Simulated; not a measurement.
# Y4Na4S8, a composed functional: a self-consistent calculation at fixed positions

Program: an electronic-structure code (development build), plane waves with its own PAW datasets. The cell is a slab in vacuum. It was generated, and needn't be a real material.

## Input

Lengths are in Å, energies in eV and positions fractional. Keys for the starting density, mixing and convergence are left out.

```yaml
crystal:
  lattice:
    - [4.006524, 0.0, 0.0]
    - [2.003634, 6.799094, 0.0]
    - [0.0, 0.0, 25.819653]
  atoms:
    - { symbol: "Y", position: [0.229181, 0.451752, 0.083398] }
    - { symbol: "Y", position: [0.757292, 0.353764, 0.217926] }
    - { symbol: "Y", position: [0.289785, 0.262225, 0.344947] }
    - { symbol: "Y", position: [0.872896, 0.173948, 0.480731] }
    - { symbol: Na, position: [0.927547, 0.002199, 0.018366] }
    - { symbol: Na, position: [0.502327, 0.893657, 0.149094] }
    - { symbol: Na, position: [0.041013, 0.819957, 0.281065] }
    - { symbol: Na, position: [0.561587, 0.73966, 0.413517] }
    - { symbol: S, position: [0.594008, 0.697521, 0.049148] }
    - { symbol: S, position: [0.122937, 0.608693, 0.181781] }
    - { symbol: S, position: [0.674051, 0.529933, 0.309779] }
    - { symbol: S, position: [0.190385, 0.443086, 0.445068] }
    - { symbol: S, position: [0.832168, 0.206676, 0.112779] }
    - { symbol: S, position: [0.377179, 0.10216, 0.248328] }
    - { symbol: S, position: [0.947145, 0.026746, 0.382849] }
    - { symbol: S, position: [0.48021, 0.932538, 0.513027] }
kpoints:
  mp_grid: { grid: [5, 3, 1], shift: [0.5, 0.5, 0.0] }
magnetization:
  spin_polarized: false
scf:
  occupations: { method: gaussian, width: 0.0122 }
  lower_state_search: "off"
hamiltonian:
  pseudopotentials: { kind: paw }
  xc:
    exchange: { pbe: { weight: 1.0, kappa: 0.479, mu: 0.28 } }
    correlation: pbe
basis:
  ecutwfc: 420
```

## Result

- Free energy: -28731.5654 eV per cell, -1795.7228 eV per atom (its zero depends on the PAW datasets)
- Energy extrapolated to zero smearing: -28731.5654 eV per cell
- Valence electrons: 128
- k-points at the start of the run: 8
- Spin: not polarised

Electrons near each atom are the smooth valence density's integral over a sphere (radii in Å: Y 1.40, Na 1.40, S 1.32). The spheres may overlap, only waves up to 11 Å⁻¹ are summed, and the values aren't ionic charges.

| Atom | Electrons |
|---|---|
| Y 1 | 8.82 |
| Y 2 | 8.83 |
| Y 3 | 8.81 |
| Y 4 | 8.78 |
| Na 5 | 8.19 |
| Na 6 | 8.25 |
| Na 7 | 8.26 |
| Na 8 | 8.26 |
| S 9 | 5.30 |
| S 10 | 5.36 |
| S 11 | 5.36 |
| S 12 | 5.28 |
| S 13 | 5.37 |
| S 14 | 5.40 |
| S 15 | 5.39 |
| S 16 | 5.23 |

Long-wave Fourier components of the smooth valence density, as its integral over the cell times exp(-iG·r), in electrons:

| h k l | d, Å | Re | Im |
|---|---|---|---|
| 0 0 1 | 25.820 | -6.06 | -76.0 |
| 0 0 2 | 12.910 | 6.34 | -1.45 |
| 0 0 3 | 8.607 | -5.07 | -22.0 |
| 0 1 0 | 6.799 | 6.61 | -5.48 |
| 0 1 1 | 6.575 | -8.45 | 8.68 |
| 0 1 -1 | 6.575 | -1.44 | 2.85 |
| 0 0 4 | 6.455 | 7.12 | -3.14 |
| 0 1 2 | 6.016 | 11.6 | 3.15 |
| 0 1 -2 | 6.016 | 7.84 | -2.21 |
| 0 1 3 | 5.335 | 1.09 | 7.02 |
| 0 1 -3 | 5.335 | -0.27 | 0.70 |
| 0 0 5 | 5.164 | -5.20 | -13.2 |
| 0 1 4 | 4.681 | 8.76 | -2.40 |
| 0 1 -4 | 4.681 | 9.88 | -1.78 |

This state isn't known to be the ground state.
